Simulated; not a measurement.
# Mg2Nb2Ba, r2SCAN: a self-consistent calculation at fixed positions

Program: an electronic-structure code (development build), plane waves with its own PAW datasets. The cell is a known structure type with other elements put in, at an estimated volume. It was generated, and needn't be a real material.

## Input

Lengths are in Å, energies in eV and positions fractional. Keys for the starting density, mixing and convergence are left out.

```yaml
crystal:
  lattice:
    - [2.207056, 3.822733, 0.0]
    - [-2.207056, 3.822733, 0.0]
    - [0.0, 0.0, 7.495663]
  atoms:
    - { symbol: Mg, position: [0.3333, 0.3334, 0.6247] }
    - { symbol: Mg, position: [0.6667, 0.6666, 0.3753] }
    - { symbol: Nb, position: [0.3333, 0.3334, 0.268] }
    - { symbol: Nb, position: [0.6667, 0.6666, 0.732] }
    - { symbol: Ba, position: [0.0, 0.0, 0.0] }
kpoints:
  mp_grid: { grid: [5, 5, 3], shift: [0.0, 0.0, 0.0] }
magnetization:
  spin_polarized: false
scf:
  occupations: { method: fermi_dirac }
  lower_state_search: "off"
hamiltonian:
  pseudopotentials: { kind: paw }
  xc: r2scan
basis:
  ecutwfc: 500
```

## Result

- Free energy: -18935.7972 eV per cell, -3787.1594 eV per atom (its zero depends on the PAW datasets)
- Energy extrapolated to zero smearing: -18935.6668 eV per cell
- Valence electrons: 56
- k-points at the start of the run: 24
- Spin: not polarised

Electrons near each atom are the smooth valence density's integral over a sphere (radii in Å: Mg 1.40, Nb 1.40, Ba 1.40). The spheres may overlap, only waves up to 11 Å⁻¹ are summed, and the values aren't ionic charges.

| Atom | Electrons |
|---|---|
| Mg 1 | 9.32 |
| Mg 2 | 9.32 |
| Nb 3 | 11.31 |
| Nb 4 | 11.31 |
| Ba 5 | 7.52 |

Long-wave Fourier components of the smooth valence density, as its integral over the cell times exp(-iG·r), in electrons:

| h k l | d, Å | Re | Im |
|---|---|---|---|
| 0 0 1 | 7.496 | -7.66 | 0.00 |
| 0 1 0 | 3.823 | -11.4 | 0.00 |
| 1 0 0 | 3.823 | -11.3 | 0.00 |
| 1 1 0 | 3.823 | -11.3 | 0.00 |
| 0 0 2 | 3.748 | -11.4 | 0.00 |
| 0 1 1 | 3.405 | 6.41 | 0.00 |
| 0 1 -1 | 3.405 | 14.3 | 0.00 |
| 1 0 1 | 3.405 | 6.40 | 0.00 |
| 1 0 -1 | 3.405 | 14.3 | 0.00 |
| 1 1 1 | 3.405 | 14.3 | 0.00 |
| 1 1 -1 | 3.405 | 6.40 | 0.00 |
| 0 1 2 | 2.676 | -0.87 | 0.00 |
| 0 1 -2 | 2.676 | 17.6 | 0.00 |
| 1 0 2 | 2.676 | -0.88 | 0.00 |

This state isn't known to be the ground state.
